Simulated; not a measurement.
# Co2Er, PBE with spin-orbit coupling: a self-consistent calculation at fixed positions

Program: an electronic-structure code (development build), plane waves with its own PAW datasets. The cell is a known structure type with other elements put in, at an estimated volume. It was generated, and needn't be a real material.

## Input

Lengths are in Å, energies in eV and positions fractional. Keys for the starting density, mixing and convergence are left out.

```yaml
crystal:
  lattice:
    - [3.88087182, 0.0, 0.0]
    - [-1.94043591, 3.36093732, 0.0]
    - [0.0, 0.0, 3.72860833]
  atoms:
    - { symbol: Co, position: [0.3333, 0.6667, 0.5], spin: 3, spin_axis: [0.48944, -0.17622, -0.85405] }
    - { symbol: Co, position: [0.6666, 0.3333, 0.5], spin: 3, spin_axis: [0.48944, -0.17622, -0.85405] }
    - { symbol: Er, position: [0.0, 0.0, 0.0], spin: 3, spin_axis: [0.48944, -0.17622, -0.85405] }
kpoints:
  mp_grid: { grid: [5, 5, 5], shift: [0.0, 0.0, 0.0] }
magnetization:
  noncollinear: true
  spin_orbit: true
scf:
  occupations: { method: fermi_dirac }
hamiltonian:
  pseudopotentials: { kind: paw_fr }
  xc: pbe
basis:
  ecutwfc: 420
```

## Result

- Free energy: -22354.4794 eV per cell, -7451.4931 eV per atom (its zero depends on the PAW datasets)
- Energy extrapolated to zero smearing: -22354.4039 eV per cell
- Valence electrons: 56
- k-points at the start of the run: 125
- Spin: spinor wavefunctions
- Total spin moment of the cell: about (1.9, -3.4, -0.3) μB

Electrons near each atom are the smooth valence density's integral over a sphere (radii in Å: Co 1.39, Er 1.40). The spheres may overlap, only waves up to 11 Å⁻¹ are summed, and the values aren't ionic charges. The spin moments are the program's own, under a smooth weight round each atom that overlaps its neighbours', so an atom can show some of a neighbour's spin and they needn't add up to the total.

| Atom | Electrons | Spin moment (x, y, z), μB |
|---|---|---|
| Co 1 | 17.01 | 0.43, -0.76, -0.07 |
| Co 2 | 17.01 | 0.43, -0.76, -0.07 |
| Er 3 | 19.97 | 1.08, -1.94, -0.18 |

Long-wave Fourier components of the smooth valence density, as its integral over the cell times exp(-iG·r), in electrons:

| h k l | d, Å | Re | Im |
|---|---|---|---|
| 0 0 1 | 3.729 | -11.4 | 0.00 |
| 0 1 0 | 3.361 | 2.20 | 0.00 |
| 1 0 0 | 3.361 | 2.19 | 0.00 |
| 1 -1 0 | 3.361 | 2.19 | 0.00 |
| 0 1 1 | 2.496 | 23.9 | 0.00 |
| 0 1 -1 | 2.496 | 23.9 | 0.00 |
| 1 0 1 | 2.496 | 23.9 | 0.00 |
| 1 0 -1 | 2.496 | 23.9 | 0.00 |
| 1 -1 1 | 2.496 | 23.9 | 0.00 |
| 1 -1 -1 | 2.496 | 23.9 | 0.00 |
| 1 1 0 | 1.940 | 28.4 | 0.01 |
| 1 -2 0 | 1.940 | 28.4 | 0.01 |
| 2 -1 0 | 1.940 | 28.4 | 0.01 |
| 0 0 2 | 1.864 | 27.2 | 0.00 |

This state isn't known to be the ground state. An open f shell has many self-consistent states, and a run often ends in a higher one.
